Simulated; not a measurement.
# Pt4Na2, PBEsol: a self-consistent calculation at fixed positions

Program: an electronic-structure code (development build), plane waves with its own PAW datasets. The cell is a known structure type with other elements put in, at an estimated volume, with no exact symmetry. It was generated, and needn't be a real material.

## Input

Lengths are in Å, energies in eV and positions fractional. Keys for the starting density, mixing and convergence are left out.

```yaml
crystal:
  lattice:
    - [0.06653754, 3.46182384, 3.67038427]
    - [3.80036831, 0.01504882, 3.72187299]
    - [3.88793656, 3.60088181, -0.07252043]
  atoms:
    - { symbol: Pt, position: [0.429335, 0.535419, 0.518419] }
    - { symbol: Pt, position: [0.002658, 0.492642, 0.492075] }
    - { symbol: Pt, position: [0.499063, 0.550976, 0.936417] }
    - { symbol: Pt, position: [0.511535, 0.024757, 0.51741] }
    - { symbol: Na, position: [0.08111, 0.139743, 0.115657] }
    - { symbol: Na, position: [0.8682, 0.89966, 0.842563] }
kpoints:
  mp_grid: { grid: [4, 4, 4], shift: [0.5, 0.0, 0.5] }
magnetization:
  spin_polarized: false
scf:
  occupations: { method: methfessel_paxton, width: 0.0534 }
  lower_state_search: "off"
hamiltonian:
  pseudopotentials: { kind: paw }
  xc: pbesol
basis:
  ecutwfc: 420
```

## Result

- Free energy: -52486.9234 eV per cell, -8747.8206 eV per atom (its zero depends on the PAW datasets)
- Energy extrapolated to zero smearing: -52486.9233 eV per cell
- Valence electrons: 90
- k-points at the start of the run: 32
- Spin: not polarised

Electrons near each atom are the smooth valence density's integral over a sphere (radii in Å: Pt 1.40, Na 1.40). The spheres may overlap, only waves up to 11 Å⁻¹ are summed, and the values aren't ionic charges.

| Atom | Electrons |
|---|---|
| Pt 1 | 17.33 |
| Pt 2 | 17.35 |
| Pt 3 | 17.29 |
| Pt 4 | 17.35 |
| Na 5 | 8.49 |
| Na 6 | 8.54 |

Long-wave Fourier components of the smooth valence density, as its integral over the cell times exp(-iG·r), in electrons:

| h k l | d, Å | Re | Im |
|---|---|---|---|
| 0 0 1 | 4.370 | -19.1 | 9.20 |
| 1 1 1 | 4.254 | 17.1 | -5.41 |
| 0 1 0 | 4.233 | -15.8 | 3.25 |
| 1 0 0 | 4.149 | -14.3 | -3.30 |
| 0 1 1 | 3.808 | -0.90 | -0.70 |
| 1 1 0 | 3.731 | 1.53 | 1.45 |
| 1 0 1 | 3.520 | 0.75 | -3.36 |
| 1 0 -1 | 2.671 | 11.6 | 10.2 |
| 1 2 1 | 2.659 | -13.3 | -5.14 |
| 1 1 2 | 2.641 | -11.9 | 3.59 |
| 0 1 -1 | 2.605 | 14.1 | 2.51 |
| 1 -1 0 | 2.533 | 9.24 | 11.7 |
| 2 1 1 | 2.518 | -11.8 | 4.12 |
| 0 1 2 | 2.314 | -23.9 | -5.61 |

This state isn't known to be the ground state.
